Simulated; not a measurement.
# NiMn3N, PBE0: a self-consistent calculation at fixed positions

Program: an electronic-structure code (development build), plane waves with its own PAW datasets. The cell is strained, with displaced atoms. It was generated, and needn't be a real material.

## Input

Lengths are in Å, energies in eV and positions fractional. Keys for the starting density, mixing and convergence are left out.

```yaml
crystal:
  lattice:
    - [3.961254, -0.0003, 0.000136]
    - [-0.0003, 3.960574, -3.2e-05]
    - [0.000136, -3.2e-05, 3.960992]
  atoms:
    - { symbol: Ni, position: [0.009971, 0.996103, 0.027644], spin: 2.0 }
    - { symbol: Mn, position: [0.971097, 0.498461, 0.501216], spin: 4.5 }
    - { symbol: Mn, position: [0.47674, 0.000749, 0.485719], spin: -4.5 }
    - { symbol: Mn, position: [0.50728, 0.500268, 0.024365], spin: -4.5 }
    - { symbol: "N", position: [0.50906, 0.50712, 0.497824] }
kpoints:
  mp_grid: { grid: [5, 5, 5], shift: [0, 0, 0] }
magnetization:
  spin_polarized: true
scf:
  occupations: { method: fermi_dirac }
hamiltonian:
  pseudopotentials: { kind: paw }
  xc: pbe0
basis:
  ecutwfc: 420
```

## Result

- Free energy: -17917.2667 eV per cell, -3583.4533 eV per atom (its zero depends on the PAW datasets)
- Energy extrapolated to zero smearing: -17917.2601 eV per cell
- Valence electrons: 68
- k-points at the start of the run: 63
- Spin: collinear
- Total spin moment of the cell: about -4.7 μB

Electrons near each atom are the smooth valence density's integral over a sphere (radii in Å: Ni 1.38, Mn 1.40, N 1.02). The spheres may overlap, only waves up to 11 Å⁻¹ are summed, and the values aren't ionic charges. The spin moments are the program's own, from other spheres that don't overlap.

| Atom | Electrons | Spin moment, μB |
|---|---|---|
| Ni 1 | 17.46 | -0.90 |
| Mn 2 | 14.77 | 3.32 |
| Mn 3 | 14.68 | -3.48 |
| Mn 4 | 14.72 | -3.37 |
| N 5 | 5.26 | 0.05 |

Long-wave Fourier components of the smooth valence density, as the integral over the cell of the density times exp(-iG·r), in electrons:

| h k l | d, Å | Re | Im |
|---|---|---|---|
| 1 0 0 | 3.961 | -0.72 | 0.24 |
| 0 0 1 | 3.961 | -1.00 | -5.51 |
| 0 1 0 | 3.961 | -0.68 | 0.40 |
| 1 0 1 | 2.801 | 6.17 | -0.68 |
| 1 -1 0 | 2.801 | 6.68 | -4.83 |
| 1 0 -1 | 2.801 | 6.61 | -1.17 |
| 0 1 -1 | 2.801 | 6.32 | 2.00 |
| 0 1 1 | 2.801 | 6.43 | -1.35 |
| 1 1 0 | 2.801 | 6.72 | -4.62 |
| 1 -1 1 | 2.287 | 33.5 | -1.25 |
| 1 -1 -1 | 2.287 | 34.2 | 4.04 |
| 1 1 1 | 2.287 | 33.6 | -0.41 |
| 1 1 -1 | 2.287 | 34.1 | 4.89 |
| 2 0 0 | 1.981 | 34.0 | 2.56 |

This state isn't known to be the ground state.
